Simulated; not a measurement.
# H8N4Na4, PBE: a self-consistent calculation at fixed positions

Program: an electronic-structure code (development build), plane waves with its own PAW datasets. The cell matches entry 1527862 of the Crystallography Open Database, at 1.048 times its volume per atom.

## Input

Lengths are in Å, energies in eV and positions fractional. Keys for the starting density, mixing and convergence are left out.

```yaml
crystal:
  lattice:
    - [-4.545283, 0.0, 4.094259]
    - [4.545283, 0.0, 4.094259]
    - [0.0, 5.310703, 4.094259]
  atoms:
    - { symbol: H, position: [0.332, 0.412, 0.886] }
    - { symbol: H, position: [0.298, 0.218, 0.114] }
    - { symbol: H, position: [0.588, 0.668, 0.114] }
    - { symbol: H, position: [0.782, 0.702, 0.886] }
    - { symbol: H, position: [0.418, 0.838, 0.614] }
    - { symbol: H, position: [0.452, 0.032, 0.386] }
    - { symbol: H, position: [0.162, 0.582, 0.386] }
    - { symbol: H, position: [0.968, 0.548, 0.614] }
    - { symbol: "N", position: [0.2365, 0.2365, 0.0] }
    - { symbol: "N", position: [0.7635, 0.7635, 0.0] }
    - { symbol: "N", position: [0.5135, 0.0135, 0.5] }
    - { symbol: "N", position: [0.9865, 0.4865, 0.5] }
    - { symbol: Na, position: [0.8548, 0.8548, 0.2904] }
    - { symbol: Na, position: [0.1452, 0.1452, 0.7096] }
    - { symbol: Na, position: [0.8952, 0.3952, 0.2096] }
    - { symbol: Na, position: [0.6048, 0.1048, 0.7904] }
kpoints:
  mp_grid: { grid: [4, 4, 4], shift: [0.5, 0.5, 0.5] }
magnetization:
  spin_polarized: false
scf:
  occupations: { method: fermi_dirac }
  lower_state_search: "off"
hamiltonian:
  pseudopotentials: { kind: paw }
  xc: pbe
basis:
  ecutwfc: 420
```

## Result

- Free energy: -7613.0364 eV per cell, -475.8148 eV per atom (its zero depends on the PAW datasets)
- Energy extrapolated to zero smearing: -7613.0364 eV per cell
- Valence electrons: 64
- k-points at the start of the run: 15
- Spin: not polarised

Electrons near each atom are the smooth valence density's integral over a sphere (radii in Å: H 0.66, N 1.02, Na 1.40). The spheres may overlap, only waves up to 11 Å⁻¹ are summed, and the values aren't ionic charges.

| Atom | Electrons |
|---|---|
| H 1 | 1.11 |
| H 2 | 1.11 |
| H 3 | 1.11 |
| H 4 | 1.11 |
| H 5 | 1.11 |
| H 6 | 1.11 |
| H 7 | 1.11 |
| H 8 | 1.11 |
| N 9 | 5.37 |
| N 10 | 5.37 |
| N 11 | 5.37 |
| N 12 | 5.37 |
| Na 13 | 8.33 |
| Na 14 | 8.33 |
| Na 15 | 8.33 |
| Na 16 | 8.33 |

Long-wave Fourier components of the smooth valence density, as its integral over the cell times exp(-iG·r), in electrons:

| h k l | d, Å | Re | Im |
|---|---|---|---|
| 0 1 0 | 5.279 | 9.19 | -9.19 |
| 0 1 1 | 5.279 | 9.19 | 9.19 |
| 1 0 0 | 5.279 | 9.19 | 9.19 |
| 1 0 1 | 5.279 | 9.19 | -9.19 |
| 1 -1 1 | 3.453 | 12.4 | 0.00 |
| 1 -1 -1 | 3.453 | 12.4 | 0.00 |
| 1 1 0 | 3.243 | -24.7 | 0.00 |
| 1 1 2 | 3.243 | -24.7 | 0.00 |
| 0 1 2 | 3.060 | -11.8 | 11.8 |
| 0 1 -1 | 3.060 | -11.8 | -11.8 |
| 1 0 2 | 3.060 | -11.8 | -11.8 |
| 1 0 -1 | 3.060 | -11.8 | 11.8 |
| 0 2 1 | 3.042 | 9.81 | 0.00 |
| 2 0 1 | 3.042 | 9.81 | 0.00 |

This state isn't known to be the ground state.
